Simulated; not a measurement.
# O6Pb2TeMg, r2SCAN: a self-consistent calculation at fixed positions

Program: an electronic-structure code (development build), plane waves with its own PAW datasets. The cell is strained, with displaced atoms. It was generated, and needn't be a real material.

## Input

Lengths are in Å, energies in eV and positions fractional. Keys for the starting density, mixing and convergence are left out.

```yaml
crystal:
  lattice:
    - [0.035949, 3.792908, 4.099693]
    - [3.831006, 0.016198, 4.119443]
    - [3.923052, 3.904704, -0.075848]
  atoms:
    - { symbol: O, position: [0.742891, 0.269128, 0.248105] }
    - { symbol: O, position: [0.267857, 0.722676, 0.25389] }
    - { symbol: O, position: [0.261425, 0.742035, 0.73224] }
    - { symbol: O, position: [0.746511, 0.250814, 0.74736] }
    - { symbol: O, position: [0.273876, 0.260627, 0.724942] }
    - { symbol: O, position: [0.742497, 0.747711, 0.242253] }
    - { symbol: Pb, position: [0.239073, 0.25572, 0.259998] }
    - { symbol: Pb, position: [0.747473, 0.756734, 0.752652] }
    - { symbol: Te, position: [0.50492, 0.487547, 0.502557] }
    - { symbol: Mg, position: [0.991057, 0.0211, 0.989153] }
kpoints:
  mp_grid: { grid: [4, 4, 4], shift: [0.5, 0.0, 0.0] }
magnetization:
  spin_polarized: false
scf:
  occupations: { method: fermi_dirac }
  lower_state_search: "off"
hamiltonian:
  pseudopotentials: { kind: paw }
  xc: r2scan
basis:
  ecutwfc: 500
```

## Result

- Free energy: -36174.2301 eV per cell, -3617.4230 eV per atom (its zero depends on the PAW datasets)
- Energy extrapolated to zero smearing: -36174.2301 eV per cell
- Valence electrons: 90
- k-points at the start of the run: 32
- Spin: not polarised

Electrons near each atom are the smooth valence density's integral over a sphere (radii in Å: O 0.95, Pb 1.40, Te 1.40, Mg 1.40). The spheres may overlap, only waves up to 11 Å⁻¹ are summed, and the values aren't ionic charges.

| Atom | Electrons |
|---|---|
| O 1 | 5.87 |
| O 2 | 5.82 |
| O 3 | 5.82 |
| O 4 | 5.86 |
| O 5 | 5.80 |
| O 6 | 5.70 |
| Pb 7 | 11.79 |
| Pb 8 | 11.78 |
| Te 9 | 15.73 |
| Mg 10 | 9.88 |

Long-wave Fourier components of the smooth valence density, as the integral over the cell of the density times exp(-iG·r), in electrons:

| h k l | d, Å | Re | Im |
|---|---|---|---|
| 0 0 1 | 4.661 | -5.61 | 0.62 |
| 1 1 1 | 4.547 | -5.53 | -0.45 |
| 0 1 0 | 4.513 | -5.92 | -1.98 |
| 1 0 0 | 4.483 | -5.51 | 0.95 |
| 1 1 0 | 4.146 | 10.7 | 0.57 |
| 0 1 1 | 3.857 | 10.6 | 2.91 |
| 1 0 1 | 3.838 | 10.5 | 1.94 |
| 0 1 -1 | 2.850 | 20.9 | -1.05 |
| 1 0 -1 | 2.843 | 21.1 | 2.57 |
| 1 2 1 | 2.805 | 20.6 | 0.16 |
| 2 1 1 | 2.784 | 20.7 | 0.75 |
| 1 1 2 | 2.767 | 20.3 | -0.27 |
| 1 -1 0 | 2.677 | 19.8 | 2.11 |
| 1 1 -1 | 2.500 | 0.34 | -1.66 |

This state isn't known to be the ground state.
